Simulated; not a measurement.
# Ru2Cl4, RPBE: a self-consistent calculation at fixed positions

Program: an electronic-structure code (development build), plane waves with its own PAW datasets. The cell is a known structure type with other elements put in, at an estimated volume. It was generated, and needn't be a real material.

## Input

Lengths are in Å, energies in eV and positions fractional. Keys for the starting density, mixing and convergence are left out.

```yaml
crystal:
  lattice:
    - [5.59401582, 0.0, 0.0]
    - [0.0, 5.59401582, 0.0]
    - [0.0, 0.0, 3.63307579]
  atoms:
    - { symbol: Ru, position: [0.0, 0.0, 0.0] }
    - { symbol: Ru, position: [0.5, 0.5, 0.5] }
    - { symbol: Cl, position: [0.30604, 0.30604, 0.0] }
    - { symbol: Cl, position: [0.19396, 0.80604, 0.5] }
    - { symbol: Cl, position: [0.69396, 0.69396, 0.0] }
    - { symbol: Cl, position: [0.80604, 0.19396, 0.5] }
kpoints:
  mp_grid: { grid: [3, 3, 5], shift: [0.5, 0.5, 0.5] }
magnetization:
  spin_polarized: false
scf:
  occupations: { method: fermi_dirac }
  lower_state_search: "off"
hamiltonian:
  pseudopotentials: { kind: paw }
  xc: rpbe
basis:
  ecutwfc: 420
```

## Result

- Free energy: -16105.9538 eV per cell, -2684.3256 eV per atom (its zero depends on the PAW datasets)
- Energy extrapolated to zero smearing: -16105.8933 eV per cell
- Valence electrons: 60
- k-points at the start of the run: 9
- Spin: not polarised

Electrons near each atom are the smooth valence density's integral over a sphere (radii in Å: Ru 1.40, Cl 1.28). The spheres may overlap, only waves up to 11 Å⁻¹ are summed, and the values aren't ionic charges.

| Atom | Electrons |
|---|---|
| Ru 1 | 15.20 |
| Ru 2 | 15.20 |
| Cl 3 | 6.37 |
| Cl 4 | 6.37 |
| Cl 5 | 6.37 |
| Cl 6 | 6.37 |

Long-wave Fourier components of the smooth valence density, as its integral over the cell times exp(-iG·r), in electrons:

| h k l | d, Å | Re | Im |
|---|---|---|---|
| 1 1 0 | 3.956 | 25.5 | 0.00 |
| 1 -1 0 | 3.956 | 25.5 | 0.00 |
| 0 1 1 | 3.047 | 14.7 | 0.00 |
| 0 1 -1 | 3.047 | 14.7 | 0.00 |
| 1 0 1 | 3.047 | 14.7 | 0.00 |
| 1 0 -1 | 3.047 | 14.7 | 0.00 |
| 0 2 0 | 2.797 | 8.70 | 0.00 |
| 2 0 0 | 2.797 | 8.70 | 0.00 |
| 1 1 1 | 2.676 | -10.2 | 0.00 |
| 1 1 -1 | 2.676 | -10.2 | 0.00 |
| 1 -1 1 | 2.676 | 10.2 | 0.00 |
| 1 -1 -1 | 2.676 | 10.2 | 0.00 |
| 1 2 0 | 2.502 | 6.20 | 0.00 |
| 1 -2 0 | 2.502 | -6.20 | 0.00 |

This state isn't known to be the ground state.
